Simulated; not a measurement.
# O8BaSrRu4, a composed functional: a self-consistent calculation at fixed positions

Program: an electronic-structure code (development build), plane waves with its own PAW datasets. The cell is a known structure type with other elements put in, at an estimated volume. It was generated, and needn't be a real material.

## Input

Lengths are in Å, energies in eV and positions fractional. Keys for the starting density, mixing and convergence are left out.

```yaml
crystal:
  lattice:
    - [5.55186764, 0.0, 0.0]
    - [-2.77593382, 4.8080584, 0.0]
    - [0.0, 0.0, 8.27553696]
  atoms:
    - { symbol: O, position: [0.3333, 0.6667, 0.0] }
    - { symbol: O, position: [0.6667, 0.3333, 0.0] }
    - { symbol: Ba, position: [0.0, 0.0, 0.0] }
    - { symbol: O, position: [0.346, 0.0, 0.297] }
    - { symbol: O, position: [0.0, 0.346, 0.297] }
    - { symbol: O, position: [0.654, 0.654, 0.297] }
    - { symbol: O, position: [0.0, 0.654, 0.703] }
    - { symbol: O, position: [0.654, 0.0, 0.703] }
    - { symbol: O, position: [0.346, 0.346, 0.703] }
    - { symbol: Sr, position: [0.0, 0.0, 0.5] }
    - { symbol: Ru, position: [0.3333, 0.6667, 0.224] }
    - { symbol: Ru, position: [0.3333, 0.6667, 0.776] }
    - { symbol: Ru, position: [0.6667, 0.3333, 0.776] }
    - { symbol: Ru, position: [0.6667, 0.3333, 0.224] }
kpoints:
  mp_grid: { grid: [4, 4, 2], shift: [0.0, 0.0, 0.5] }
magnetization:
  spin_polarized: false
scf:
  occupations: { method: fermi_dirac }
  lower_state_search: "off"
hamiltonian:
  pseudopotentials: { kind: paw }
  xc: { exchange: { slater: 0.66, pbe: 0.34 }, correlation: lyp }
basis:
  ecutwfc: 420
```

## Result

- Free energy: -36731.4770 eV per cell, -2623.6769 eV per atom (its zero depends on the PAW datasets)
- Energy extrapolated to zero smearing: -36731.3446 eV per cell
- Valence electrons: 132
- k-points at the start of the run: 10
- Spin: not polarised

Electrons near each atom are the smooth valence density's integral over a sphere (radii in Å: O 0.95, Ba 1.40, Sr 1.40, Ru 1.40). The spheres may overlap, only waves up to 11 Å⁻¹ are summed, and the values aren't ionic charges.

| Atom | Electrons |
|---|---|
| O 1 | 5.73 |
| O 2 | 5.73 |
| Ba 3 | 7.29 |
| O 4 | 5.68 |
| O 5 | 5.68 |
| O 6 | 5.68 |
| O 7 | 5.68 |
| O 8 | 5.68 |
| O 9 | 5.68 |
| Sr 10 | 8.04 |
| Ru 11 | 15.88 |
| Ru 12 | 15.88 |
| Ru 13 | 15.88 |
| Ru 14 | 15.88 |

Long-wave Fourier components of the smooth valence density, as its integral over the cell times exp(-iG·r), in electrons:

| h k l | d, Å | Re | Im |
|---|---|---|---|
| 0 0 1 | 8.275 | 10.7 | 0.00 |
| 1 -1 0 | 4.808 | -19.2 | 0.00 |
| 0 1 0 | 4.808 | -19.2 | 0.00 |
| 1 0 0 | 4.808 | -19.2 | 0.00 |
| 1 -1 1 | 4.157 | -9.62 | 0.00 |
| 1 -1 -1 | 4.157 | -9.62 | 0.00 |
| 0 1 1 | 4.157 | -9.61 | 0.00 |
| 0 1 -1 | 4.157 | -9.61 | 0.00 |
| 1 0 1 | 4.157 | -9.61 | 0.00 |
| 1 0 -1 | 4.157 | -9.61 | 0.00 |
| 0 0 2 | 4.138 | -49.0 | 0.00 |
| 1 -1 2 | 3.136 | 23.7 | 0.00 |
| 1 -1 -2 | 3.136 | 23.7 | 0.00 |
| 0 1 2 | 3.136 | 23.7 | 0.00 |

This state isn't known to be the ground state.
